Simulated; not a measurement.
# Au, r2SCAN: a self-consistent calculation at fixed positions

Program: an electronic-structure code (development build), plane waves with its own PAW datasets. The system is an isolated atom, molecule or cluster in a periodic box.

## Input

Lengths are in Å, energies in eV and positions fractional. Keys for the starting density, mixing and convergence are left out.

```yaml
crystal:
  lattice:
    - [9.202313, 0.0, 0.0]
    - [0.0, 10.75252, 0.0]
    - [0.0, 0.0, 9.534628]
  atoms:
    - { symbol: Au, position: [0.800436, 0.621293, 0.383998] }
kpoints:
  mp_grid: { grid: [1, 1, 1], shift: [0.0, 0.0, 0.0] }
magnetization:
  spin_polarized: false
scf:
  occupations: { method: fermi_dirac }
  lower_state_search: "off"
hamiltonian:
  pseudopotentials: { kind: paw }
  xc: r2scan
basis:
  ecutwfc: 500
```

## Result

- Free energy: -13159.8810 eV per cell, -13159.8810 eV per atom (its zero depends on the PAW datasets)
- Energy extrapolated to zero smearing: -13159.8116 eV per cell
- Valence electrons: 19
- k-points at the start of the run: 1
- Spin: not polarised

Electrons near each atom are the smooth valence density's integral over a sphere (radii in Å: Au 1.40). The spheres may overlap, only waves up to 11 Å⁻¹ are summed, and the values aren't ionic charges.

| Atom | Electrons |
|---|---|
| Au 1 | 17.58 |

Long-wave Fourier components of the smooth valence density, as its integral over the cell times exp(-iG·r), in electrons:

| h k l | d, Å | Re | Im |
|---|---|---|---|
| 0 1 0 | 10.752 | -13.2 | 12.6 |
| 0 0 1 | 9.535 | -13.4 | -12.0 |
| 1 0 0 | 9.202 | 5.60 | 17.1 |
| 0 1 1 | 7.134 | 17.3 | -0.58 |
| 0 1 -1 | 7.134 | 1.38 | -17.3 |
| 1 1 0 | 6.992 | -15.2 | -8.14 |
| 1 -1 0 | 6.992 | 7.43 | -15.6 |
| 1 0 1 | 6.621 | 6.83 | -15.6 |
| 1 0 -1 | 6.621 | -14.8 | -8.55 |
| 1 1 1 | 5.638 | 5.63 | 15.4 |
| 1 1 -1 | 5.638 | 15.9 | -3.85 |
| 1 -1 1 | 5.638 | -15.1 | 6.34 |
| 1 -1 -1 | 5.638 | 4.59 | 15.8 |
| 0 2 0 | 5.376 | 0.75 | -16.2 |

This state isn't known to be the ground state.
